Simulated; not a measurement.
# Ir3Hf, a composed functional: a self-consistent calculation at fixed positions

Program: an electronic-structure code (development build), plane waves with its own PAW datasets. The cell is a known structure type with other elements put in, at an estimated volume. It was generated, and needn't be a real material.

## Input

Lengths are in Å, energies in eV and positions fractional. Keys for the starting density, mixing and convergence are left out.

```yaml
crystal:
  lattice:
    - [4.034024, 0.0, 0.0]
    - [0.0, 4.034024, 0.0]
    - [0.0, 0.0, 4.034024]
  atoms:
    - { symbol: Ir, position: [0.0, 0.5, 0.5] }
    - { symbol: Ir, position: [0.5, 0.0, 0.5] }
    - { symbol: Ir, position: [0.5, 0.5, 0.0] }
    - { symbol: Hf, position: [0.0, 0.0, 0.0] }
kpoints:
  mp_grid: { grid: [5, 5, 5], shift: [0.0, 0.0, 0.0] }
magnetization:
  spin_polarized: false
scf:
  occupations: { method: tetrahedron }
  lower_state_search: "off"
hamiltonian:
  pseudopotentials: { kind: paw }
  xc:
    exchange: { pbe: { weight: 1.0, kappa: 1.045, mu: 0.1492 } }
    correlation: pbe
basis:
  ecutwfc: 420
```

## Result

- Free energy: -51112.2889 eV per cell, -12778.0722 eV per atom (its zero depends on the PAW datasets)
- Valence electrons: 77
- k-points at the start of the run: 10
- Spin: not polarised

Electrons near each atom are the smooth valence density's integral over a sphere (radii in Å: Ir 1.40, Hf 1.40). The spheres may overlap, only waves up to 11 Å⁻¹ are summed, and the values aren't ionic charges.

| Atom | Electrons |
|---|---|
| Ir 1 | 15.97 |
| Ir 2 | 15.97 |
| Ir 3 | 15.97 |
| Hf 4 | 24.14 |

Long-wave Fourier components of the smooth valence density, as its integral over the cell times exp(-iG·r), in electrons:

| h k l | d, Å | Re | Im |
|---|---|---|---|
| 0 0 1 | 4.034 | 7.93 | 0.00 |
| 0 1 0 | 4.034 | 7.93 | 0.00 |
| 1 0 0 | 4.034 | 7.93 | 0.00 |
| 0 1 1 | 2.853 | 7.35 | 0.00 |
| 0 1 -1 | 2.853 | 7.35 | 0.00 |
| 1 0 1 | 2.853 | 7.35 | 0.00 |
| 1 0 -1 | 2.853 | 7.35 | 0.00 |
| 1 1 0 | 2.853 | 7.35 | 0.00 |
| 1 -1 0 | 2.853 | 7.35 | 0.00 |
| 1 1 1 | 2.329 | 35.9 | 0.00 |
| 1 1 -1 | 2.329 | 35.9 | 0.00 |
| 1 -1 1 | 2.329 | 35.9 | 0.00 |
| 1 -1 -1 | 2.329 | 35.9 | 0.00 |
| 0 0 2 | 2.017 | 29.4 | 0.00 |

This state isn't known to be the ground state.
